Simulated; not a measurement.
# Pt4Si4Gd2, r2SCAN: a self-consistent calculation at fixed positions

Program: an electronic-structure code (development build), plane waves with its own PAW datasets. The cell is strained, with displaced atoms. It was generated, and needn't be a real material.

## Input

Lengths are in Å, energies in eV and positions fractional. Keys for the starting density, mixing and convergence are left out.

```yaml
crystal:
  lattice:
    - [4.33729, -0.032291, 0.048698]
    - [-0.032291, 4.31148, 0.052317]
    - [0.114242, 0.122731, 9.693816]
  atoms:
    - { symbol: Pt, position: [0.997061, 0.035215, 0.971959] }
    - { symbol: Pt, position: [0.453051, 0.462283, 0.006309] }
    - { symbol: Si, position: [0.973882, 0.005399, 0.503525] }
    - { symbol: Si, position: [0.5123, 0.565309, 0.501201] }
    - { symbol: Pt, position: [0.02564, 0.526215, 0.370325] }
    - { symbol: Pt, position: [0.53612, 0.970301, 0.651164] }
    - { symbol: Si, position: [0.987546, 0.569853, 0.138367] }
    - { symbol: Si, position: [0.498627, 0.023238, 0.872502] }
    - { symbol: Gd, position: [0.921363, 0.460894, 0.722094] }
    - { symbol: Gd, position: [0.553306, 0.006033, 0.250749] }
kpoints:
  mp_grid: { grid: [4, 4, 2], shift: [0.5, 0.5, 0.0] }
magnetization:
  spin_polarized: false
scf:
  occupations: { method: fermi_dirac, width: 0.0897 }
  lower_state_search: standard
hamiltonian:
  pseudopotentials: { kind: paw }
  xc: r2scan
basis:
  ecutwfc: 500
```

## Result

- Free energy: -71388.5683 eV per cell, -7138.8568 eV per atom (its zero depends on the PAW datasets)
- Energy extrapolated to zero smearing: -71388.4474 eV per cell
- Valence electrons: 124
- k-points at the start of the run: 16
- Spin: not polarised

Electrons near each atom are the smooth valence density's integral over a sphere (radii in Å: Pt 1.40, Si 1.40, Gd 1.40). The spheres may overlap, only waves up to 11 Å⁻¹ are summed, and the values aren't ionic charges.

| Atom | Electrons |
|---|---|
| Pt 1 | 17.20 |
| Pt 2 | 17.17 |
| Si 3 | 3.57 |
| Si 4 | 3.63 |
| Pt 5 | 17.34 |
| Pt 6 | 17.54 |
| Si 7 | 3.71 |
| Si 8 | 4.26 |
| Gd 9 | 15.95 |
| Gd 10 | 15.83 |

Long-wave Fourier components of the smooth valence density, as the integral over the cell of the density times exp(-iG·r), in electrons:

| h k l | d, Å | Re | Im |
|---|---|---|---|
| 0 0 1 | 9.690 | 6.90 | 3.48 |
| 0 0 2 | 4.845 | -0.37 | -0.21 |
| 1 0 0 | 4.336 | -0.10 | 8.64 |
| 0 1 0 | 4.310 | 0.73 | -3.85 |
| 1 0 1 | 3.993 | -9.03 | -2.40 |
| 0 1 1 | 3.975 | 6.85 | -7.98 |
| 1 0 -1 | 3.924 | 2.80 | -8.40 |
| 0 1 -1 | 3.902 | 0.05 | -9.51 |
| 1 0 2 | 3.269 | 10.0 | 8.74 |
| 0 1 2 | 3.261 | -3.80 | -13.8 |
| 0 0 3 | 3.230 | 42.8 | 2.24 |
| 1 0 -2 | 3.194 | -2.00 | -33.1 |
| 0 1 -2 | 3.181 | -4.90 | 8.50 |
| 1 -1 0 | 3.081 | -19.9 | 8.13 |

This state isn't known to be the ground state. Spin polarisation was switched off, and a magnetic state may lie much lower.
